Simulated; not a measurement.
# Rb2Ho2Cd2S6, PBE: a self-consistent calculation at fixed positions

Program: an electronic-structure code (development build), plane waves with its own PAW datasets. The cell is disordered. It was generated, and needn't be a real material.

## Input

Lengths are in Å, energies in eV and positions fractional. Keys for the starting density, mixing and convergence are left out.

```yaml
crystal:
  lattice:
    - [6.129621, -1.103102, -0.969641]
    - [0.607173, 8.850517, 1.144435]
    - [0.838179, -0.701724, 6.764834]
  atoms:
    - { symbol: Rb, position: [0.916361, 0.760759, 0.085761] }
    - { symbol: Rb, position: [0.895547, 0.341896, 0.859261] }
    - { symbol: Ho, position: [0.39432, 0.06718, 0.723526] }
    - { symbol: Ho, position: [0.320907, 0.472797, 0.478612] }
    - { symbol: Cd, position: [0.035764, 0.773366, 0.587211] }
    - { symbol: Cd, position: [0.803285, 0.403183, 0.352251] }
    - { symbol: S, position: [0.373061, 0.934802, 0.253948] }
    - { symbol: S, position: [0.94305, 0.081341, 0.53243] }
    - { symbol: S, position: [0.726298, 0.104906, 0.21798] }
    - { symbol: S, position: [0.579184, 0.787325, 0.558796] }
    - { symbol: S, position: [0.403047, 0.669971, 0.097203] }
    - { symbol: S, position: [0.282051, 0.212793, 0.149695] }
kpoints:
  mp_grid: { grid: [3, 2, 3], shift: [0.5, 0.5, 0.5] }
magnetization:
  spin_polarized: false
scf:
  occupations: { method: fermi_dirac, width: 0.1258 }
  lower_state_search: "off"
hamiltonian:
  pseudopotentials: { kind: paw }
  xc: pbe
basis:
  ecutwfc: 420
```

## Result

- Free energy: -51092.5551 eV per cell, -4257.7129 eV per atom (its zero depends on the PAW datasets)
- Energy extrapolated to zero smearing: -51091.4677 eV per cell
- Valence electrons: 136
- k-points at the start of the run: 9
- Spin: not polarised

Electrons near each atom are the smooth valence density's integral over a sphere (radii in Å: Rb 1.40, Ho 1.40, Cd 1.40, S 1.32). The spheres may overlap, only waves up to 11 Å⁻¹ are summed, and the values aren't ionic charges.

| Atom | Electrons |
|---|---|
| Rb 1 | 7.47 |
| Rb 2 | 7.47 |
| Ho 3 | 18.76 |
| Ho 4 | 18.78 |
| Cd 5 | 18.61 |
| Cd 6 | 18.65 |
| S 7 | 4.95 |
| S 8 | 5.08 |
| S 9 | 5.02 |
| S 10 | 5.07 |
| S 11 | 5.06 |
| S 12 | 5.02 |

Long-wave Fourier components of the smooth valence density, as its integral over the cell times exp(-iG·r), in electrons:

| h k l | d, Å | Re | Im |
|---|---|---|---|
| 0 1 0 | 8.868 | -3.99 | -1.07 |
| 0 0 1 | 6.848 | -38.9 | -1.77 |
| 1 0 0 | 6.252 | 3.87 | -9.28 |
| 0 1 1 | 5.505 | 7.48 | 17.6 |
| 1 -1 0 | 5.444 | -15.5 | -19.5 |
| 0 1 -1 | 5.339 | 19.4 | -26.2 |
| 1 1 0 | 4.830 | -1.95 | 4.75 |
| 1 0 -1 | 4.642 | -20.5 | 9.70 |
| 1 0 1 | 4.593 | 12.5 | 7.21 |
| 0 2 0 | 4.434 | 4.27 | 11.2 |
| 1 -1 -1 | 4.323 | -14.9 | 2.31 |
| 1 -1 1 | 4.203 | 10.8 | 1.67 |
| 1 1 1 | 3.964 | -18.3 | -28.5 |
| 1 1 -1 | 3.931 | -4.00 | -0.32 |

This state isn't known to be the ground state.
